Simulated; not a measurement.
# K4O4Pt4, PBE: a self-consistent calculation at fixed positions

Program: an electronic-structure code (development build), plane waves with its own PAW datasets. The cell is a known structure type with other elements put in, then strained and with its atoms displaced. It was generated, and needn't be a real material.

## Input

Lengths are in Å, energies in eV and positions fractional. Keys for the starting density, mixing and convergence are left out.

```yaml
crystal:
  lattice:
    - [-0.038085, -0.022099, 5.362636]
    - [4.844392, -4.864203, 2.666795]
    - [4.863531, 4.845256, -2.735992]
  atoms:
    - { symbol: K, position: [0.773639, 0.1712, 0.171293] }
    - { symbol: K, position: [0.063211, 0.20539, 0.833162] }
    - { symbol: K, position: [0.749908, 0.814126, 0.810891] }
    - { symbol: K, position: [0.418515, 0.831115, 0.182035] }
    - { symbol: O, position: [0.255655, 0.189674, 0.209684] }
    - { symbol: O, position: [0.55206, 0.186383, 0.780682] }
    - { symbol: O, position: [0.265209, 0.791935, 0.798956] }
    - { symbol: O, position: [0.94936, 0.803037, 0.217098] }
    - { symbol: Pt, position: [0.409793, 0.204698, 0.502204] }
    - { symbol: Pt, position: [0.413824, 0.505746, 0.805997] }
    - { symbol: Pt, position: [0.11156, 0.815319, 0.514637] }
    - { symbol: Pt, position: [0.129725, 0.491303, 0.21493] }
kpoints:
  mp_grid: { grid: [4, 3, 3], shift: [0.5, 0.5, 0.5] }
magnetization:
  spin_polarized: false
scf:
  occupations: { method: fermi_dirac, width: 0.0364 }
  lower_state_search: "off"
hamiltonian:
  pseudopotentials: { kind: paw }
  xc: pbe
basis:
  ecutwfc: 420
```

## Result

- Free energy: -58510.2238 eV per cell, -4875.8520 eV per atom (its zero depends on the PAW datasets)
- Energy extrapolated to zero smearing: -58510.1820 eV per cell
- Valence electrons: 132
- k-points at the start of the run: 18
- Spin: not polarised

Electrons near each atom are the smooth valence density's integral over a sphere (radii in Å: K 1.40, O 0.95, Pt 1.40). The spheres may overlap, only waves up to 11 Å⁻¹ are summed, and the values aren't ionic charges.

| Atom | Electrons |
|---|---|
| K 1 | 7.91 |
| K 2 | 7.90 |
| K 3 | 7.90 |
| K 4 | 7.92 |
| O 5 | 5.63 |
| O 6 | 5.64 |
| O 7 | 5.68 |
| O 8 | 5.58 |
| Pt 9 | 17.08 |
| Pt 10 | 16.90 |
| Pt 11 | 17.00 |
| Pt 12 | 16.80 |

Long-wave Fourier components of the smooth valence density, as its integral over the cell times exp(-iG·r), in electrons:

| h k l | d, Å | Re | Im |
|---|---|---|---|
| 0 1 0 | 6.871 | -0.99 | -1.02 |
| 0 0 1 | 6.843 | -4.07 | 1.02 |
| 0 1 1 | 4.854 | -13.9 | -1.18 |
| 0 1 -1 | 4.843 | -9.44 | 0.69 |
| 1 0 -1 | 4.722 | 3.67 | 33.7 |
| 1 1 -1 | 4.708 | -1.19 | -34.5 |
| 1 0 0 | 4.675 | -2.95 | -34.6 |
| 1 1 0 | 4.665 | 3.31 | 31.2 |
| 0 2 0 | 3.435 | -23.3 | 2.62 |
| 0 0 2 | 3.422 | -26.4 | 0.18 |
| 1 0 -2 | 3.397 | 0.37 | 7.30 |
| 1 -1 -1 | 3.392 | -1.39 | 12.4 |
| 1 1 -2 | 3.390 | 1.20 | -5.62 |
| 1 2 -1 | 3.376 | -0.59 | -6.79 |

This state isn't known to be the ground state.
